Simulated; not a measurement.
# Ta6Ga10, PBE: a self-consistent calculation at fixed positions

Program: an electronic-structure code (development build), plane waves with its own PAW datasets. The system is an isolated atom, molecule or cluster in a periodic box.

## Input

Lengths are in Å, energies in eV and positions fractional. Keys for the starting density, mixing and convergence are left out.

```yaml
crystal:
  lattice:
    - [12.43205, 0.0, 0.0]
    - [0.0, 14.959071, 0.0]
    - [0.0, 0.0, 13.298011]
  atoms:
    - { symbol: Ta, position: [0.513967615, 0.545328488, 0.479980199] }
    - { symbol: Ga, position: [0.359830332, 0.553237947, 0.610661966] }
    - { symbol: Ga, position: [0.509676435, 0.62568021, 0.305456574] }
    - { symbol: Ga, position: [0.384566133, 0.696406012, 0.504123511] }
    - { symbol: Ga, position: [0.493227101, 0.402141444, 0.589926928] }
    - { symbol: Ta, position: [0.574559403, 0.754404418, 0.438104899] }
    - { symbol: Ga, position: [0.704483024, 0.598649384, 0.414133247] }
    - { symbol: Ga, position: [0.583047741, 0.678096426, 0.62020669] }
    - { symbol: Ga, position: [0.646504411, 0.397439032, 0.454527567] }
    - { symbol: Ta, position: [0.639014719, 0.470590457, 0.276273035] }
    - { symbol: Ga, position: [0.450545084, 0.412607348, 0.33444758] }
    - { symbol: Ta, position: [0.555215117, 0.533472238, 0.723726965] }
    - { symbol: Ga, position: [0.703185602, 0.519873724, 0.589914266] }
    - { symbol: Ta, position: [0.295516976, 0.42071572, 0.481548207] }
    - { symbol: Ga, position: [0.329710258, 0.566243834, 0.377547945] }
    - { symbol: Ta, position: [0.612762477, 0.245595582, 0.55808211] }
kpoints:
  mp_grid: { grid: [1, 1, 1], shift: [0.0, 0.0, 0.0] }
magnetization:
  spin_polarized: false
scf:
  occupations: { method: gaussian, width: 0.0299 }
  lower_state_search: "off"
hamiltonian:
  pseudopotentials: { kind: paw }
  xc: pbe
basis:
  ecutwfc: 420
```

## Result

- Free energy: -97393.7753 eV per cell, -6087.1110 eV per atom (its zero depends on the PAW datasets)
- Energy extrapolated to zero smearing: -97393.7623 eV per cell
- Valence electrons: 208
- k-points at the start of the run: 1
- Spin: not polarised

Electrons near each atom are the smooth valence density's integral over a sphere (radii in Å: Ta 1.40, Ga 1.40). The spheres may overlap, only waves up to 11 Å⁻¹ are summed, and the values aren't ionic charges.

| Atom | Electrons |
|---|---|
| Ta 1 | 11.34 |
| Ga 2 | 12.07 |
| Ga 3 | 12.06 |
| Ga 4 | 12.00 |
| Ga 5 | 12.15 |
| Ta 6 | 10.96 |
| Ga 7 | 12.02 |
| Ga 8 | 12.04 |
| Ga 9 | 12.18 |
| Ta 10 | 10.99 |
| Ga 11 | 11.99 |
| Ta 12 | 11.02 |
| Ga 13 | 12.06 |
| Ta 14 | 10.94 |
| Ga 15 | 12.08 |
| Ta 16 | 10.78 |

Long-wave Fourier components of the smooth valence density, as its integral over the cell times exp(-iG·r), in electrons:

| h k l | d, Å | Re | Im |
|---|---|---|---|
| 0 1 0 | 14.959 | -144 | 27.3 |
| 0 0 1 | 13.298 | -148 | -14.3 |
| 1 0 0 | 12.432 | -143 | 24.1 |
| 0 1 1 | 9.939 | 101 | -5.75 |
| 0 1 -1 | 9.939 | 92.6 | -31.1 |
| 1 1 0 | 9.561 | 96.7 | -32.0 |
| 1 -1 0 | 9.561 | 92.8 | 10.3 |
| 1 0 1 | 9.082 | 95.6 | -4.97 |
| 1 0 -1 | 9.082 | 100 | -20.8 |
| 1 1 1 | 7.763 | -65.6 | 11.0 |
| 1 1 -1 | 7.763 | -60.0 | 21.8 |
| 1 -1 1 | 7.763 | -53.3 | -19.8 |
| 1 -1 -1 | 7.763 | -59.8 | -3.44 |
| 0 2 0 | 7.479 | 43.1 | -23.5 |

This state isn't known to be the ground state.
